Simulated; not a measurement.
# Mn2Sb2, PBEsol +U: a self-consistent calculation at fixed positions

Program: an electronic-structure code (development build), plane waves with its own PAW datasets. The cell is a known structure type with other elements put in, at an estimated volume. It was generated, and needn't be a real material.

## Input

Lengths are in Å, energies in eV and positions fractional. Keys for the starting density, mixing and convergence are left out.

```yaml
crystal:
  lattice:
    - [2.73942137, 2.73942137, 0.0]
    - [-2.73942137, 2.73942137, 0.0]
    - [0.0, 0.0, 5.47884274]
  atoms:
    - { symbol: Mn, position: [0.0, 0.0, 0.0], spin: 4.0 }
    - { symbol: Mn, position: [0.5, 0.5, 0.5], spin: 4.0 }
    - { symbol: Sb, position: [0.0, 0.0, 0.5] }
    - { symbol: Sb, position: [0.5, 0.5, 0.0] }
kpoints:
  mp_grid: { grid: [5, 5, 4], shift: [0.0, 0.0, 0.0] }
magnetization:
  spin_polarized: true
scf:
  occupations: { method: fermi_dirac }
hamiltonian:
  pseudopotentials: { kind: paw }
  xc: pbesol
  hubbard:
    projectors: all-electron-ortho-atomic
    sites: [{ species: Mn, l: d, u_eff: 5.27 }]
basis:
  ecutwfc: 420
```

## Result

- Free energy: -20549.0813 eV per cell, -5137.2703 eV per atom (its zero depends on the PAW datasets)
- Energy extrapolated to zero smearing: -20549.0580 eV per cell
- Valence electrons: 60
- k-points at the start of the run: 18
- Spin: collinear
- Total spin moment of the cell: about 8.3 μB

Electrons near each atom are the smooth valence density's integral over a sphere (radii in Å: Mn 1.40, Sb 1.40). The spheres may overlap, only waves up to 11 Å⁻¹ are summed, and the values aren't ionic charges. The spin moments are the program's own, from other spheres that don't overlap.

| Atom | Electrons | Spin moment, μB |
|---|---|---|
| Mn 1 | 14.16 | 4.28 |
| Mn 2 | 14.16 | 4.28 |
| Sb 3 | 13.34 | -0.20 |
| Sb 4 | 13.34 | -0.20 |

Long-wave Fourier components of the smooth valence density, as its integral over the cell times exp(-iG·r), in electrons:

| h k l | d, Å | Re | Im |
|---|---|---|---|
| 0 1 1 | 3.163 | 2.65 | 0.00 |
| 0 1 -1 | 3.163 | 2.65 | 0.00 |
| 1 0 1 | 3.163 | 2.65 | 0.00 |
| 1 0 -1 | 3.163 | 2.65 | 0.00 |
| 0 0 2 | 2.739 | 35.8 | 0.00 |
| 1 1 0 | 2.739 | 35.8 | 0.00 |
| 1 -1 0 | 2.739 | 35.8 | 0.00 |
| 0 2 0 | 1.937 | 25.7 | 0.00 |
| 1 1 2 | 1.937 | 25.7 | 0.00 |
| 1 1 -2 | 1.937 | 25.7 | 0.00 |
| 1 -1 2 | 1.937 | 25.7 | 0.00 |
| 1 -1 -2 | 1.937 | 25.7 | 0.00 |
| 2 0 0 | 1.937 | 25.7 | 0.00 |
| 0 1 3 | 1.652 | 3.08 | 0.00 |

This state isn't known to be the ground state.
